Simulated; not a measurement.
# Cs2MoCl6, PBE: a self-consistent calculation at fixed positions

Program: an electronic-structure code (development build), plane waves with its own PAW datasets. The cell is a slab in vacuum. It was generated, and needn't be a real material.

## Input

Lengths are in Å, energies in eV and positions fractional. Keys for the starting density, mixing and convergence are left out.

```yaml
crystal:
  lattice:
    - [6.921651, 0.0, 0.0]
    - [3.521722, -6.121276, 0.0]
    - [0.0, 0.0, 14.421456]
  atoms:
    - { symbol: Cs, position: [0.457726, 0.560164, 0.301501] }
    - { symbol: Cs, position: [0.838669, 0.82815, 0.100044] }
    - { symbol: Mo, position: [0.183005, 0.171231, 0.218475] }
    - { symbol: Cl, position: [0.960847, 0.550115, 0.284874] }
    - { symbol: Cl, position: [0.827816, 0.338221, 0.106259] }
    - { symbol: Cl, position: [0.33609, 0.884709, 0.114688] }
    - { symbol: Cl, position: [0.432525, 0.027165, 0.314354] }
    - { symbol: Cl, position: [0.252888, 0.321049, 0.100713] }
    - { symbol: Cl, position: [0.986125, 0.00643, 0.296958] }
kpoints:
  mp_grid: { grid: [3, 3, 1], shift: [0.5, 0.0, 0.0] }
magnetization:
  spin_polarized: false
scf:
  occupations: { method: fermi_dirac }
  lower_state_search: "off"
hamiltonian:
  pseudopotentials: { kind: paw }
  xc: pbe
basis:
  ecutwfc: 420
```

## Result

- Free energy: -22784.9160 eV per cell, -2531.6573 eV per atom (its zero depends on the PAW datasets)
- Energy extrapolated to zero smearing: -22784.7687 eV per cell
- Valence electrons: 74
- k-points at the start of the run: 5
- Spin: not polarised

Electrons near each atom are the smooth valence density's integral over a sphere (radii in Å: Cs 1.40, Mo 1.40, Cl 1.28). The spheres may overlap, only waves up to 11 Å⁻¹ are summed, and the values aren't ionic charges.

| Atom | Electrons |
|---|---|
| Cs 1 | 6.70 |
| Cs 2 | 6.70 |
| Mo 3 | 13.05 |
| Cl 4 | 6.23 |
| Cl 5 | 6.20 |
| Cl 6 | 6.30 |
| Cl 7 | 6.47 |
| Cl 8 | 6.35 |
| Cl 9 | 6.23 |

Long-wave Fourier components of the smooth valence density, as the integral over the cell of the density times exp(-iG·r), in electrons:

| h k l | d, Å | Re | Im |
|---|---|---|---|
| 0 0 1 | 14.421 | 16.7 | -58.5 |
| 0 0 2 | 7.211 | -25.9 | -15.0 |
| 0 1 0 | 6.121 | 7.36 | -8.05 |
| 1 1 0 | 6.051 | -10.7 | -13.6 |
| 1 0 0 | 6.000 | 8.07 | -12.9 |
| 0 1 1 | 5.635 | -5.90 | -9.75 |
| 0 1 -1 | 5.635 | 8.72 | 2.87 |
| 1 1 1 | 5.580 | -17.4 | 5.40 |
| 1 1 -1 | 5.580 | 7.25 | -11.4 |
| 1 0 1 | 5.539 | -7.98 | -7.81 |
| 1 0 -1 | 5.539 | 16.6 | 5.70 |
| 0 0 3 | 4.807 | 2.40 | 1.68 |
| 0 1 2 | 4.667 | -9.47 | 3.61 |
| 0 1 -2 | 4.667 | 1.65 | 7.51 |

This state isn't known to be the ground state.
